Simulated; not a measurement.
# Ta2O5, PBEsol with spin-orbit coupling: a self-consistent calculation at fixed positions

Program: an electronic-structure code (development build), plane waves with its own PAW datasets. The cell is strained, with displaced atoms. It was generated, and needn't be a real material.

## Input

Lengths are in Å, energies in eV and positions fractional. Keys for the starting density, mixing and convergence are left out.

```yaml
crystal:
  lattice:
    - [2.63577825, 2.26107444, 0.02006618]
    - [2.61472526, -2.2376644, -0.03780363]
    - [1.85594921, -0.06028806, -5.48664827]
  atoms:
    - { symbol: Ta, position: [0.23133224, 0.2369, 0.72888406] }
    - { symbol: Ta, position: [0.73902375, 0.77297401, 0.27528142] }
    - { symbol: O, position: [0.33761227, 0.01492681, 0.07907235] }
    - { symbol: O, position: [0.97156478, 0.67403581, 0.92504844] }
    - { symbol: O, position: [0.73740102, 0.39411083, 0.6691493] }
    - { symbol: O, position: [0.58307849, 0.20198573, 0.33355593] }
    - { symbol: O, position: [0.18714554, 0.774684, 0.50136847] }
kpoints:
  mp_grid: { grid: [5, 5, 4], shift: [0.0, 0.5, 0.5] }
magnetization:
  noncollinear: true
  spin_orbit: true
scf:
  occupations: { method: fermi_dirac }
hamiltonian:
  pseudopotentials: { kind: paw_fr }
  xc: pbesol
basis:
  ecutwfc: 420
```

## Result

- Free energy: -22461.9297 eV per cell, -3208.8471 eV per atom (its zero depends on the PAW datasets)
- Energy extrapolated to zero smearing: -22461.9294 eV per cell
- Valence electrons: 56
- k-points at the start of the run: 50
- Spin: spinor wavefunctions, with every site's spin moment under 0.01 μB

Electrons near each atom are the smooth valence density's integral over a sphere (radii in Å: Ta 1.40, O 0.95). The spheres may overlap, only waves up to 11 Å⁻¹ are summed, and the values aren't ionic charges.

| Atom | Electrons |
|---|---|
| Ta 1 | 12.27 |
| Ta 2 | 12.86 |
| O 3 | 5.81 |
| O 4 | 5.76 |
| O 5 | 6.03 |
| O 6 | 6.21 |
| O 7 | 5.89 |

Long-wave Fourier components of the smooth valence density, as its integral over the cell times exp(-iG·r), in electrons:

| h k l | d, Å | Re | Im |
|---|---|---|---|
| 0 0 1 | 5.479 | -4.02 | 0.01 |
| 1 0 0 | 3.362 | -0.15 | -0.45 |
| 0 1 0 | 3.306 | 2.55 | 1.03 |
| 0 1 1 | 3.179 | 12.3 | -5.87 |
| 1 0 1 | 3.162 | 11.4 | 5.59 |
| 0 0 2 | 2.740 | -6.38 | 0.17 |
| 1 0 -1 | 2.640 | -5.12 | -8.61 |
| 1 1 1 | 2.601 | -4.16 | 0.39 |
| 0 1 -1 | 2.576 | -5.57 | 8.86 |
| 1 1 0 | 2.484 | -7.37 | 1.26 |
| 0 1 2 | 2.404 | -3.12 | 7.93 |
| 1 0 2 | 2.369 | -0.47 | -6.07 |
| 1 -1 0 | 2.249 | -1.56 | -12.7 |
| 1 1 2 | 2.235 | -2.56 | -0.52 |

This state isn't known to be the ground state.
